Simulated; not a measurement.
# Ru4S8, a composed functional: a self-consistent calculation at fixed positions

Program: an electronic-structure code (development build), plane waves with its own PAW datasets. The cell is strained, with displaced atoms. It was generated, and needn't be a real material.

## Input

Lengths are in Å, energies in eV and positions fractional. Keys for the starting density, mixing and convergence are left out.

```yaml
crystal:
  lattice:
    - [5.641631, 0.001282, -0.006115]
    - [0.001282, 5.627181, 0.004617]
    - [-0.006115, 0.004617, 5.637243]
  atoms:
    - { symbol: Ru, position: [0.986874, 0.003226, 0.009306] }
    - { symbol: Ru, position: [0.503183, 0.00732, 0.500615] }
    - { symbol: Ru, position: [0.490733, 0.501509, 0.997222] }
    - { symbol: Ru, position: [0.999035, 0.496987, 0.501458] }
    - { symbol: S, position: [0.625491, 0.6174, 0.618913] }
    - { symbol: S, position: [0.884139, 0.368661, 0.114004] }
    - { symbol: S, position: [0.119026, 0.873526, 0.369244] }
    - { symbol: S, position: [0.375022, 0.132646, 0.863973] }
    - { symbol: S, position: [0.379884, 0.386766, 0.372943] }
    - { symbol: S, position: [0.123186, 0.623687, 0.887319] }
    - { symbol: S, position: [0.878216, 0.123118, 0.631413] }
    - { symbol: S, position: [0.625148, 0.879124, 0.131867] }
kpoints:
  mp_grid: { grid: [3, 3, 3], shift: [0.0, 0.0, 0.5] }
magnetization:
  spin_polarized: false
scf:
  occupations: { method: fermi_dirac, width: 0.0452 }
  lower_state_search: "off"
hamiltonian:
  pseudopotentials: { kind: paw }
  xc: { exchange: b88, correlation: pbe }
basis:
  ecutwfc: 420
```

## Result

- Free energy: -30830.6227 eV per cell, -2569.2186 eV per atom (its zero depends on the PAW datasets)
- Energy extrapolated to zero smearing: -30830.6186 eV per cell
- Valence electrons: 112
- k-points at the start of the run: 14
- Spin: not polarised

Electrons near each atom are the smooth valence density's integral over a sphere (radii in Å: Ru 1.40, S 1.32). The spheres may overlap, only waves up to 11 Å⁻¹ are summed, and the values aren't ionic charges.

| Atom | Electrons |
|---|---|
| Ru 1 | 15.74 |
| Ru 2 | 15.58 |
| Ru 3 | 15.62 |
| Ru 4 | 15.56 |
| S 5 | 5.55 |
| S 6 | 5.60 |
| S 7 | 5.54 |
| S 8 | 5.54 |
| S 9 | 5.58 |
| S 10 | 5.57 |
| S 11 | 5.57 |
| S 12 | 5.58 |

Long-wave Fourier components of the smooth valence density, as its integral over the cell times exp(-iG·r), in electrons:

| h k l | d, Å | Re | Im |
|---|---|---|---|
| 1 0 0 | 5.642 | 0.29 | 0.71 |
| 0 0 1 | 5.637 | 0.22 | -0.49 |
| 0 1 0 | 5.627 | -0.34 | -1.29 |
| 1 0 -1 | 3.992 | 0.71 | 0.59 |
| 0 1 1 | 3.986 | 0.83 | -0.65 |
| 1 1 0 | 3.985 | 0.39 | 2.22 |
| 1 0 1 | 3.983 | 0.61 | -1.12 |
| 1 -1 0 | 3.983 | 0.22 | 2.20 |
| 0 1 -1 | 3.979 | -0.92 | 1.25 |
| 1 -1 -1 | 3.257 | 32.2 | 2.71 |
| 1 1 -1 | 3.255 | 32.8 | 1.67 |
| 1 1 1 | 3.253 | 33.5 | 0.19 |
| 1 -1 1 | 3.249 | 33.2 | 1.71 |
| 2 0 0 | 2.821 | 37.0 | 2.34 |

This state isn't known to be the ground state.
